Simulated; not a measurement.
# DyRe2O8K3, r2SCAN: a self-consistent calculation at fixed positions

Program: an electronic-structure code (development build), plane waves with its own PAW datasets. The cell is a known structure type with other elements put in, at an estimated volume. It was generated, and needn't be a real material.

## Input

Lengths are in Å, energies in eV and positions fractional. Keys for the starting density, mixing and convergence are left out.

```yaml
crystal:
  lattice:
    - [5.966217, 0.0, 0.0]
    - [-2.983108, 5.1669, 0.0]
    - [0.0, 0.0, 7.687964]
  atoms:
    - { symbol: Dy, position: [0.0, 0.0, 0.5] }
    - { symbol: Re, position: [0.6667, 0.3333, 0.748] }
    - { symbol: Re, position: [0.3333, 0.6667, 0.252] }
    - { symbol: O, position: [0.6667, 0.3333, 0.96] }
    - { symbol: O, position: [0.3333, 0.6667, 0.04] }
    - { symbol: O, position: [0.349, 0.1744, 0.676] }
    - { symbol: O, position: [0.8256, 0.1746, 0.676] }
    - { symbol: O, position: [0.8254, 0.651, 0.676] }
    - { symbol: O, position: [0.1744, 0.349, 0.324] }
    - { symbol: O, position: [0.1746, 0.8256, 0.324] }
    - { symbol: O, position: [0.651, 0.8254, 0.324] }
    - { symbol: K, position: [0.6667, 0.3333, 0.2931] }
    - { symbol: K, position: [0.3333, 0.6667, 0.7069] }
    - { symbol: K, position: [0.0, 0.0, 0.0] }
kpoints:
  mp_grid: { grid: [4, 4, 3], shift: [0.0, 0.0, 0.5] }
magnetization:
  spin_polarized: false
scf:
  occupations: { method: fermi_dirac }
  lower_state_search: standard
hamiltonian:
  pseudopotentials: { kind: paw }
  xc: r2scan
basis:
  ecutwfc: 500
```

## Result

- Free energy: -41555.1109 eV per cell, -2968.2222 eV per atom (its zero depends on the PAW datasets)
- Energy extrapolated to zero smearing: -41554.8801 eV per cell
- Valence electrons: 125
- k-points at the start of the run: 17
- Spin: not polarised

Electrons near each atom are the smooth valence density's integral over a sphere (radii in Å: Dy 1.40, Re 1.40, O 0.95, K 1.40). The spheres may overlap, only waves up to 11 Å⁻¹ are summed, and the values aren't ionic charges.

| Atom | Electrons |
|---|---|
| Dy 1 | 18.15 |
| Re 2 | 16.32 |
| Re 3 | 16.32 |
| O 4 | 5.96 |
| O 5 | 5.96 |
| O 6 | 5.88 |
| O 7 | 5.88 |
| O 8 | 5.88 |
| O 9 | 5.88 |
| O 10 | 5.88 |
| O 11 | 5.88 |
| K 12 | 7.87 |
| K 13 | 7.87 |
| K 14 | 7.81 |

Long-wave Fourier components of the smooth valence density, as its integral over the cell times exp(-iG·r), in electrons:

| h k l | d, Å | Re | Im |
|---|---|---|---|
| 0 0 1 | 7.688 | -19.3 | 0.00 |
| 0 1 0 | 5.167 | 3.07 | 0.00 |
| 1 0 0 | 5.167 | 3.07 | 0.00 |
| 1 -1 0 | 5.167 | 3.05 | 0.00 |
| 0 1 1 | 4.288 | 5.18 | 0.00 |
| 0 1 -1 | 4.288 | -33.1 | 0.00 |
| 1 0 1 | 4.288 | -33.1 | 0.00 |
| 1 0 -1 | 4.288 | 5.18 | 0.00 |
| 1 -1 1 | 4.288 | 5.18 | 0.00 |
| 1 -1 -1 | 4.288 | -33.1 | 0.00 |
| 0 0 2 | 3.844 | -18.9 | 0.00 |
| 1 0 2 | 3.084 | 24.0 | 0.00 |
| 1 0 -2 | 3.084 | 25.9 | 0.00 |
| 0 1 2 | 3.084 | 25.9 | 0.00 |

This state isn't known to be the ground state.
